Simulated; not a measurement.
# C4Nd2, PBEsol with spin-orbit coupling: a self-consistent calculation at fixed positions

Program: an electronic-structure code (development build), plane waves with its own PAW datasets. The cell matches entry 1528323 of the Crystallography Open Database, at 1.036 times its volume per atom.

## Input

Lengths are in Å, energies in eV and positions fractional. Keys for the starting density, mixing and convergence are left out.

```yaml
crystal:
  lattice:
    - [0.0, 3.86558501, 0.0]
    - [1.93279251, -1.93279251, 3.23312673]
    - [-3.86558501, 0.0, 6.46625346]
  atoms:
    - { symbol: C, position: [0.1995, 0.399, 0.1995] }
    - { symbol: C, position: [0.6995, 0.399, 0.6995] }
    - { symbol: C, position: [0.3005, 0.601, 0.3005] }
    - { symbol: C, position: [0.8005, 0.601, 0.8005] }
    - { symbol: Nd, position: [0.0, 0.0, 0.0], spin: 3, spin_axis: [-0.51311, 0.0, 0.85832] }
    - { symbol: Nd, position: [0.5, 0.0, 0.5], spin: 3, spin_axis: [-0.51311, 0.0, 0.85832] }
kpoints:
  mp_grid: { grid: [5, 5, 3], shift: [0.0, 0.0, 0.5] }
magnetization:
  noncollinear: true
  spin_orbit: true
scf:
  occupations: { method: cold, width: 0.0446 }
hamiltonian:
  pseudopotentials: { kind: paw_fr }
  xc: pbesol
basis:
  ecutwfc: 420
```

## Result

- Free energy: -15472.6380 eV per cell, -2578.7730 eV per atom (its zero depends on the PAW datasets)
- Energy extrapolated to zero smearing: -15472.6381 eV per cell
- Valence electrons: 44
- k-points at the start of the run: 24
- Spin: spinor wavefunctions
- Total spin moment of the cell: about (2.5, 0.0, 6.1) μB

Electrons near each atom are the smooth valence density's integral over a sphere (radii in Å: C 1.06, Nd 1.40). The spheres may overlap, only waves up to 11 Å⁻¹ are summed, and the values aren't ionic charges. The spin moments are the program's own, under a smooth weight round each atom that overlaps its neighbours', so an atom can show some of a neighbour's spin and they needn't add up to the total.

| Atom | Electrons | Spin moment (x, y, z), μB |
|---|---|---|
| C 1 | 4.14 | 0.01, 0.00, 0.03 |
| C 2 | 4.14 | 0.01, 0.00, 0.03 |
| C 3 | 4.14 | 0.01, 0.00, 0.03 |
| C 4 | 4.14 | 0.01, 0.00, 0.03 |
| Nd 5 | 11.50 | 1.09, 0.00, 2.69 |
| Nd 6 | 11.50 | 1.09, 0.00, 2.69 |

Long-wave Fourier components of the smooth valence density, as its integral over the cell times exp(-iG·r), in electrons:

| h k l | d, Å | Re | Im |
|---|---|---|---|
| 0 1 0 | 3.318 | 6.42 | 0.00 |
| 0 0 2 | 3.318 | 6.43 | 0.00 |
| 1 0 1 | 3.318 | 6.42 | 0.00 |
| 1 -1 -1 | 3.318 | 6.42 | 0.00 |
| 0 1 2 | 3.233 | 16.9 | 0.00 |
| 1 0 -1 | 2.733 | 20.2 | 0.00 |
| 1 -1 1 | 2.733 | 20.2 | 0.00 |
| 1 1 1 | 2.087 | 8.64 | 0.00 |
| 1 -2 -1 | 2.087 | 8.64 | 0.00 |
| 1 0 3 | 2.087 | 8.64 | 0.00 |
| 1 -1 -3 | 2.087 | 8.64 | 0.00 |
| 0 1 -2 | 1.933 | 10.3 | 0.00 |
| 2 -1 0 | 1.933 | 10.3 | 0.00 |
| 0 2 2 | 1.883 | 6.57 | 0.00 |

This state isn't known to be the ground state. An open f shell has many self-consistent states, and a run often ends in a higher one.
